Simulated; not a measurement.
# Pt4Se8, r2SCAN: a self-consistent calculation at fixed positions

Program: an electronic-structure code (development build), plane waves with its own PAW datasets. The cell is a known structure type with other elements put in, at an estimated volume. It was generated, and needn't be a real material.

## Input

Lengths are in Å, energies in eV and positions fractional. Keys for the starting density, mixing and convergence are left out.

```yaml
crystal:
  lattice:
    - [6.361296, 0.0, 0.0]
    - [0.0, 6.361296, 0.0]
    - [0.0, 0.0, 6.361296]
  atoms:
    - { symbol: Pt, position: [0.0, 0.0, 0.0] }
    - { symbol: Pt, position: [0.5, 0.0, 0.5] }
    - { symbol: Pt, position: [0.5, 0.5, 0.0] }
    - { symbol: Pt, position: [0.0, 0.5, 0.5] }
    - { symbol: Se, position: [0.383, 0.383, 0.383] }
    - { symbol: Se, position: [0.117, 0.617, 0.883] }
    - { symbol: Se, position: [0.883, 0.117, 0.617] }
    - { symbol: Se, position: [0.617, 0.883, 0.117] }
    - { symbol: Se, position: [0.617, 0.617, 0.617] }
    - { symbol: Se, position: [0.883, 0.383, 0.117] }
    - { symbol: Se, position: [0.117, 0.883, 0.383] }
    - { symbol: Se, position: [0.383, 0.117, 0.883] }
kpoints:
  mp_grid: { grid: [3, 3, 3], shift: [0.0, 0.0, 0.0] }
magnetization:
  spin_polarized: false
scf:
  occupations: { method: fermi_dirac }
  lower_state_search: "off"
hamiltonian:
  pseudopotentials: { kind: paw }
  xc: r2scan
total_charge: -1
basis:
  ecutwfc: 500
```

## Result

- Free energy: -93961.7195 eV per cell, -7830.1433 eV per atom (its zero depends on the PAW datasets)
- Energy extrapolated to zero smearing: -93961.5932 eV per cell
- Valence electrons: 201
- k-points at the start of the run: 4
- Spin: not polarised

Electrons near each atom are the smooth valence density's integral over a sphere (radii in Å: Pt 1.40, Se 1.40). The spheres may overlap, only waves up to 11 Å⁻¹ are summed, and the values aren't ionic charges.

| Atom | Electrons |
|---|---|
| Pt 1 | 16.95 |
| Pt 2 | 16.95 |
| Pt 3 | 16.95 |
| Pt 4 | 16.95 |
| Se 5 | 14.94 |
| Se 6 | 14.94 |
| Se 7 | 14.94 |
| Se 8 | 14.94 |
| Se 9 | 14.94 |
| Se 10 | 14.94 |
| Se 11 | 14.94 |
| Se 12 | 14.94 |

Long-wave Fourier components of the smooth valence density, as its integral over the cell times exp(-iG·r), in electrons:

| h k l | d, Å | Re | Im |
|---|---|---|---|
| 1 1 1 | 3.673 | 11.4 | 0.00 |
| 1 1 -1 | 3.673 | 11.4 | 0.00 |
| 1 -1 1 | 3.673 | 11.4 | 0.00 |
| 1 -1 -1 | 3.673 | 11.4 | 0.00 |
| 0 0 2 | 3.181 | 54.8 | 0.00 |
| 0 2 0 | 3.181 | 54.8 | 0.00 |
| 2 0 0 | 3.181 | 54.8 | 0.00 |
| 0 2 1 | 2.845 | 55.7 | 0.00 |
| 0 2 -1 | 2.845 | -55.7 | 0.00 |
| 1 0 2 | 2.845 | 55.7 | 0.00 |
| 1 0 -2 | 2.845 | -55.7 | 0.00 |
| 2 1 0 | 2.845 | 55.7 | 0.00 |
| 2 -1 0 | 2.845 | -55.7 | 0.00 |
| 1 1 2 | 2.597 | -38.8 | 0.00 |

This state isn't known to be the ground state.
